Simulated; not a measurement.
# Re4Si4, a composed functional: a self-consistent calculation at fixed positions

Program: an electronic-structure code (development build), plane waves with its own PAW datasets. The cell is strained, with displaced atoms. It was generated, and needn't be a real material.

## Input

Lengths are in Å, energies in eV and positions fractional. Keys for the starting density, mixing and convergence are left out.

```yaml
crystal:
  lattice:
    - [4.659876, -0.049822, 0.02243]
    - [-0.049822, 4.626434, 0.030672]
    - [0.02243, 0.030672, 4.716704]
  atoms:
    - { symbol: Re, position: [0.166625, 0.130091, 0.108025] }
    - { symbol: Re, position: [0.401411, 0.871726, 0.601056] }
    - { symbol: Re, position: [0.683433, 0.41609, 0.827996] }
    - { symbol: Re, position: [0.868189, 0.672763, 0.356225] }
    - { symbol: Si, position: [0.814651, 0.834928, 0.849091] }
    - { symbol: Si, position: [0.595689, 0.206979, 0.353742] }
    - { symbol: Si, position: [0.337583, 0.702138, 0.142443] }
    - { symbol: Si, position: [0.143583, 0.294718, 0.684465] }
kpoints:
  mp_grid: { grid: [4, 4, 4], shift: [0.5, 0.5, 0.5] }
magnetization:
  spin_polarized: false
scf:
  occupations: { method: gaussian, width: 0.1115 }
  lower_state_search: "off"
hamiltonian:
  pseudopotentials: { kind: paw }
  xc:
    exchange: { pbe: { weight: 1.0, kappa: 0.963, mu: 0.2146 } }
    correlation: pbe
basis:
  ecutwfc: 420
```

## Result

- Free energy: -45999.2570 eV per cell, -5749.9071 eV per atom (its zero depends on the PAW datasets)
- Energy extrapolated to zero smearing: -45999.2408 eV per cell
- Valence electrons: 76
- k-points at the start of the run: 32
- Spin: not polarised

Electrons near each atom are the smooth valence density's integral over a sphere (radii in Å: Re 1.40, Si 1.40). The spheres may overlap, only waves up to 11 Å⁻¹ are summed, and the values aren't ionic charges.

| Atom | Electrons |
|---|---|
| Re 1 | 14.49 |
| Re 2 | 14.58 |
| Re 3 | 14.49 |
| Re 4 | 14.16 |
| Si 5 | 5.02 |
| Si 6 | 4.58 |
| Si 7 | 4.57 |
| Si 8 | 4.54 |

Long-wave Fourier components of the smooth valence density, as the integral over the cell of the density times exp(-iG·r), in electrons:

| h k l | d, Å | Re | Im |
|---|---|---|---|
| 0 0 1 | 4.716 | -1.53 | 1.14 |
| 1 0 0 | 4.659 | -1.34 | 1.99 |
| 0 1 0 | 4.625 | 1.07 | 4.06 |
| 1 0 1 | 3.331 | -0.04 | -14.9 |
| 0 1 1 | 3.324 | 1.31 | -18.4 |
| 1 -1 0 | 3.318 | 2.21 | -16.8 |
| 1 0 -1 | 3.298 | 8.65 | 10.4 |
| 0 1 -1 | 3.281 | -3.76 | -11.1 |
| 1 1 0 | 3.248 | -5.76 | -19.1 |
| 1 -1 -1 | 2.717 | 11.4 | 8.28 |
| 1 -1 1 | 2.711 | 8.47 | -10.5 |
| 1 1 1 | 2.695 | 12.1 | 6.62 |
| 1 1 -1 | 2.655 | 1.25 | -12.3 |
| 0 0 2 | 2.358 | -2.29 | -0.64 |

This state isn't known to be the ground state.
